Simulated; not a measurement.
# Ba5Cd2Sb4O2, PBE: a self-consistent calculation at fixed positions

Program: an electronic-structure code (development build), plane waves with its own PAW datasets. The cell is disordered. It was generated, and needn't be a real material.

## Input

Lengths are in Å, energies in eV and positions fractional. Keys for the starting density, mixing and convergence are left out.

```yaml
crystal:
  lattice:
    - [6.768899, -0.609112, -0.093757]
    - [0.017365, 7.977252, -0.515966]
    - [0.189085, 1.071582, 7.122491]
  atoms:
    - { symbol: Ba, position: [0.008214, 0.946547, 0.483881] }
    - { symbol: Ba, position: [0.377734, 0.797041, 0.820595] }
    - { symbol: Ba, position: [0.859462, 0.972314, 0.988602] }
    - { symbol: Ba, position: [0.650906, 0.56804, 0.491783] }
    - { symbol: Ba, position: [0.986766, 0.534798, 0.094826] }
    - { symbol: Cd, position: [0.415888, 0.866855, 0.271266] }
    - { symbol: Cd, position: [0.214427, 0.371152, 0.456834] }
    - { symbol: Sb, position: [0.924071, 0.322564, 0.734257] }
    - { symbol: Sb, position: [0.555734, 0.329559, 0.918608] }
    - { symbol: Sb, position: [0.716239, 0.214607, 0.29631] }
    - { symbol: Sb, position: [0.246559, 0.180109, 0.148808] }
    - { symbol: O, position: [0.619339, 0.679274, 0.112613] }
    - { symbol: O, position: [0.999017, 0.619952, 0.700553] }
kpoints:
  mp_grid: { grid: [3, 3, 3], shift: [0.0, 0.5, 0.0] }
magnetization:
  spin_polarized: false
scf:
  occupations: { method: fermi_dirac }
  lower_state_search: "off"
hamiltonian:
  pseudopotentials: { kind: paw }
  xc: pbe
basis:
  ecutwfc: 420
```

## Result

- Free energy: -73331.3303 eV per cell, -5640.8716 eV per atom (its zero depends on the PAW datasets)
- Energy extrapolated to zero smearing: -73331.2141 eV per cell
- Valence electrons: 162
- k-points at the start of the run: 14
- Spin: not polarised

Electrons near each atom are the smooth valence density's integral over a sphere (radii in Å: Ba 1.40, Cd 1.40, Sb 1.40, O 0.95). The spheres may overlap, only waves up to 11 Å⁻¹ are summed, and the values aren't ionic charges.

| Atom | Electrons |
|---|---|
| Ba 1 | 7.44 |
| Ba 2 | 7.37 |
| Ba 3 | 7.48 |
| Ba 4 | 7.45 |
| Ba 5 | 7.44 |
| Cd 6 | 18.75 |
| Cd 7 | 18.79 |
| Sb 8 | 13.17 |
| Sb 9 | 13.11 |
| Sb 10 | 13.14 |
| Sb 11 | 13.21 |
| O 12 | 5.48 |
| O 13 | 5.48 |

Long-wave Fourier components of the smooth valence density, as its integral over the cell times exp(-iG·r), in electrons:

| h k l | d, Å | Re | Im |
|---|---|---|---|
| 0 1 0 | 7.935 | -8.18 | -23.4 |
| 0 0 1 | 7.179 | -1.02 | -23.3 |
| 1 0 0 | 6.771 | -3.07 | -5.47 |
| 0 1 1 | 5.564 | 9.19 | -18.9 |
| 1 -1 0 | 5.386 | -10.1 | 8.02 |
| 0 1 -1 | 5.112 | 8.51 | 21.8 |
| 1 1 0 | 4.944 | -7.10 | -17.6 |
| 1 0 1 | 4.942 | -24.0 | 32.2 |
| 1 0 -1 | 4.910 | 0.77 | -9.78 |
| 1 -1 -1 | 4.421 | -6.68 | -14.4 |
| 1 -1 1 | 4.204 | 2.85 | -17.3 |
| 1 1 1 | 4.186 | -2.96 | 11.1 |
| 0 2 0 | 3.968 | -21.9 | 28.2 |
| 1 1 -1 | 3.966 | 13.3 | -12.1 |

This state isn't known to be the ground state.
